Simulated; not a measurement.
# F6Cs2Cu, revPBE: a self-consistent calculation at fixed positions

Program: an electronic-structure code (development build), plane waves with its own PAW datasets. The cell is a slab in vacuum. It was generated, and needn't be a real material.

## Input

Lengths are in Å, energies in eV and positions fractional. Keys for the starting density, mixing and convergence are left out.

```yaml
crystal:
  lattice:
    - [6.415227, 0.0, 0.0]
    - [-3.186632, -5.529366, 0.0]
    - [0.0, 0.0, 19.64102665]
  atoms:
    - { symbol: F, position: [0.984504, 0.044256, 0.55529507] }
    - { symbol: F, position: [0.710313, 0.306848, 0.4465797] }
    - { symbol: F, position: [0.970739, 0.423466, 0.55352698] }
    - { symbol: F, position: [0.09896, 0.293584, 0.45040297] }
    - { symbol: F, position: [0.705402, 0.909311, 0.44607532] }
    - { symbol: F, position: [0.566939, 0.0361, 0.55314654] }
    - { symbol: Cs, position: [0.513434, 0.496727, 0.5672324] }
    - { symbol: Cs, position: [0.158819, 0.831635, 0.4327676] }
    - { symbol: Cu, position: [0.823467, 0.169595, 0.5017622] }
kpoints:
  mp_grid: { grid: [3, 3, 1], shift: [0.5, 0.5, 0.0] }
magnetization:
  spin_polarized: false
scf:
  occupations: { method: fermi_dirac }
  lower_state_search: "off"
hamiltonian:
  pseudopotentials: { kind: paw }
  xc: revpbe
efield:
  axis: 3
  dipole_correction: true
  amplitude: 0.299
basis:
  ecutwfc: 420
```

## Result

- Free energy: -22843.9559 eV per cell, -2538.2173 eV per atom (its zero depends on the PAW datasets)
- Energy extrapolated to zero smearing: -22843.8475 eV per cell
- Valence electrons: 79
- k-points at the start of the run: 5
- Spin: not polarised

Electrons near each atom are the smooth valence density's integral over a sphere (radii in Å: F 0.96, Cs 1.40, Cu 1.40). The spheres may overlap, only waves up to 11 Å⁻¹ are summed, and the values aren't ionic charges.

| Atom | Electrons |
|---|---|
| F 1 | 6.63 |
| F 2 | 6.70 |
| F 3 | 6.70 |
| F 4 | 6.66 |
| F 5 | 6.67 |
| F 6 | 6.70 |
| Cs 7 | 6.69 |
| Cs 8 | 6.69 |
| Cu 9 | 20.89 |

Long-wave Fourier components of the smooth valence density, as its integral over the cell times exp(-iG·r), in electrons:

| h k l | d, Å | Re | Im |
|---|---|---|---|
| 0 0 1 | 19.641 | -74.3 | 0.37 |
| 0 0 2 | 9.820 | 61.4 | -0.67 |
| 0 0 3 | 6.547 | -43.4 | 0.86 |
| 1 0 0 | 5.558 | 13.8 | 24.1 |
| 1 -1 0 | 5.540 | -14.3 | 22.4 |
| 0 1 0 | 5.529 | 13.5 | -25.0 |
| 1 0 1 | 5.348 | -14.4 | -25.4 |
| 1 0 -1 | 5.348 | -12.6 | -21.8 |
| 1 -1 1 | 5.332 | 12.9 | -20.2 |
| 1 -1 -1 | 5.332 | 15.3 | -23.9 |
| 0 1 1 | 5.322 | -11.6 | 22.8 |
| 0 1 -1 | 5.322 | -14.9 | 26.3 |
| 0 0 4 | 4.910 | 24.1 | -0.91 |
| 1 0 2 | 4.837 | 13.9 | 24.9 |

This state isn't known to be the ground state.
